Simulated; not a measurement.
# Fe2Zn, LDA: a self-consistent calculation at fixed positions

Program: an electronic-structure code (development build), plane waves with its own PAW datasets. The cell is a known structure type with other elements put in, at an estimated volume. It was generated, and needn't be a real material.

## Input

Lengths are in Å, energies in eV and positions fractional. Keys for the starting density, mixing and convergence are left out.

```yaml
crystal:
  lattice:
    - [2.53849957, 0.0, 0.0]
    - [-1.26924979, 2.19840512, 0.0]
    - [0.0, 0.0, 6.2179024]
  atoms:
    - { symbol: Fe, position: [0.0, 0.0, 0.0], spin: 3.48, spin_axis: [0.0, 0.0, 1.0] }
    - { symbol: Fe, position: [0.333333333, 0.666666667, 0.333333333], spin: 3.48, spin_axis: [0.86603, 0.0, -0.5] }
    - { symbol: Zn, position: [0.666666667, 0.333333333, 0.666666667] }
kpoints:
  mp_grid: { grid: [8, 8, 3], shift: [0.0, 0.0, 0.5] }
magnetization:
  noncollinear: true
  spin_orbit: false
scf:
  occupations: { method: fermi_dirac }
hamiltonian:
  pseudopotentials: { kind: paw }
  xc: lda
basis:
  ecutwfc: 420
```

## Result

The moments were held by a constraint that the input above leaves out: spin_locking {"lock_directions": true}.

- Free energy: -12085.8499 eV per cell, -4028.6166 eV per atom (its zero depends on the PAW datasets)
- Energy extrapolated to zero smearing: -12085.7853 eV per cell
- Valence electrons: 44
- k-points at the start of the run: 25
- Spin: spinor wavefunctions
- Total spin moment of the cell: about (1.5, 0.0, 0.9) μB

Electrons near each atom are the smooth valence density's integral over a sphere (radii in Å: Fe 1.40, Zn 1.40). The spheres may overlap, only waves up to 11 Å⁻¹ are summed, and the values aren't ionic charges. The spin moments are the program's own, under a smooth weight round each atom that overlaps its neighbours', so an atom can show some of a neighbour's spin and they needn't add up to the total.

| Atom | Electrons | Spin moment (x, y, z), μB |
|---|---|---|
| Fe 1 | 15.99 | 0.01, 0.00, 1.70 |
| Fe 2 | 15.99 | 1.47, 0.00, -0.84 |
| Zn 3 | 11.86 | 0.01, 0.00, 0.01 |

Long-wave Fourier components of the smooth valence density, as its integral over the cell times exp(-iG·r), in electrons:

| h k l | d, Å | Re | Im |
|---|---|---|---|
| 0 0 1 | 6.218 | 1.89 | -3.28 |
| 0 0 2 | 3.109 | 1.55 | 2.68 |
| 0 1 0 | 2.198 | 1.13 | 1.95 |
| 1 -1 0 | 2.198 | 1.13 | 1.95 |
| 1 0 0 | 2.198 | 1.13 | -1.95 |
| 0 1 1 | 2.073 | 23.8 | 0.00 |
| 0 1 -1 | 2.073 | 1.05 | -1.81 |
| 1 -1 1 | 2.073 | 23.8 | 0.00 |
| 1 -1 -1 | 2.073 | 1.05 | -1.81 |
| 1 0 1 | 2.073 | 1.05 | 1.81 |
| 1 0 -1 | 2.073 | 23.8 | 0.00 |
| 0 0 3 | 2.073 | 23.8 | 0.00 |
| 0 1 2 | 1.795 | 0.85 | -1.48 |
| 0 1 -2 | 1.795 | 20.6 | 0.00 |
